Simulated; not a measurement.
# Yb6Ag4, PBEsol: a self-consistent calculation at fixed positions

Program: an electronic-structure code (development build), plane waves with its own PAW datasets. The cell matches entry 1509728 of the Crystallography Open Database, at 1.028 times its volume per atom.

## Input

Lengths are in Å, energies in eV and positions fractional. Keys for the starting density, mixing and convergence are left out.

```yaml
crystal:
  lattice:
    - [8.293598, 0.0, 0.0]
    - [0.0, 8.293598, 0.0]
    - [0.0, 0.0, 4.256284]
  atoms:
    - { symbol: Yb, position: [0.181, 0.681, 0.5] }
    - { symbol: Yb, position: [0.319, 0.181, 0.5] }
    - { symbol: Yb, position: [0.819, 0.319, 0.5] }
    - { symbol: Yb, position: [0.681, 0.819, 0.5] }
    - { symbol: Ag, position: [0.389, 0.889, 0.0] }
    - { symbol: Ag, position: [0.111, 0.389, 0.0] }
    - { symbol: Ag, position: [0.611, 0.111, 0.0] }
    - { symbol: Ag, position: [0.889, 0.611, 0.0] }
    - { symbol: Yb, position: [0.0, 0.0, 0.0] }
    - { symbol: Yb, position: [0.5, 0.5, 0.0] }
kpoints:
  mp_grid: { grid: [2, 2, 4], shift: [0.5, 0.5, 0.0] }
magnetization:
  spin_polarized: false
scf:
  occupations: { method: fermi_dirac }
  lower_state_search: "off"
hamiltonian:
  pseudopotentials: { kind: paw }
  xc: pbesol
basis:
  ecutwfc: 420
```

## Result

- Free energy: -112150.1527 eV per cell, -11215.0153 eV per atom (its zero depends on the PAW datasets)
- Energy extrapolated to zero smearing: -112149.8366 eV per cell
- Valence electrons: 220
- k-points at the start of the run: 3
- Spin: not polarised

Electrons near each atom are the smooth valence density's integral over a sphere (radii in Å: Yb 1.40, Ag 1.40). The spheres may overlap, only waves up to 11 Å⁻¹ are summed, and the values aren't ionic charges.

| Atom | Electrons |
|---|---|
| Yb 1 | 21.94 |
| Yb 2 | 21.94 |
| Yb 3 | 21.94 |
| Yb 4 | 21.94 |
| Ag 5 | 18.09 |
| Ag 6 | 18.09 |
| Ag 7 | 18.09 |
| Ag 8 | 18.09 |
| Yb 9 | 21.95 |
| Yb 10 | 21.95 |

Long-wave Fourier components of the smooth valence density, as its integral over the cell times exp(-iG·r), in electrons:

| h k l | d, Å | Re | Im |
|---|---|---|---|
| 1 1 0 | 5.864 | -12.3 | 0.00 |
| 1 -1 0 | 5.864 | -12.3 | 0.00 |
| 0 0 1 | 4.256 | 22.8 | 0.00 |
| 0 2 0 | 4.147 | -0.74 | 0.00 |
| 2 0 0 | 4.147 | -0.74 | 0.00 |
| 1 2 0 | 3.709 | -14.2 | 0.00 |
| 1 -2 0 | 3.709 | 14.2 | 0.00 |
| 2 1 0 | 3.709 | 14.2 | 0.00 |
| 2 -1 0 | 3.709 | -14.2 | 0.00 |
| 1 1 1 | 3.445 | 15.3 | 0.00 |
| 1 1 -1 | 3.445 | 15.3 | 0.00 |
| 1 -1 1 | 3.445 | 15.3 | 0.00 |
| 1 -1 -1 | 3.445 | 15.3 | 0.00 |
| 0 2 1 | 2.970 | 83.6 | 0.00 |

This state isn't known to be the ground state.
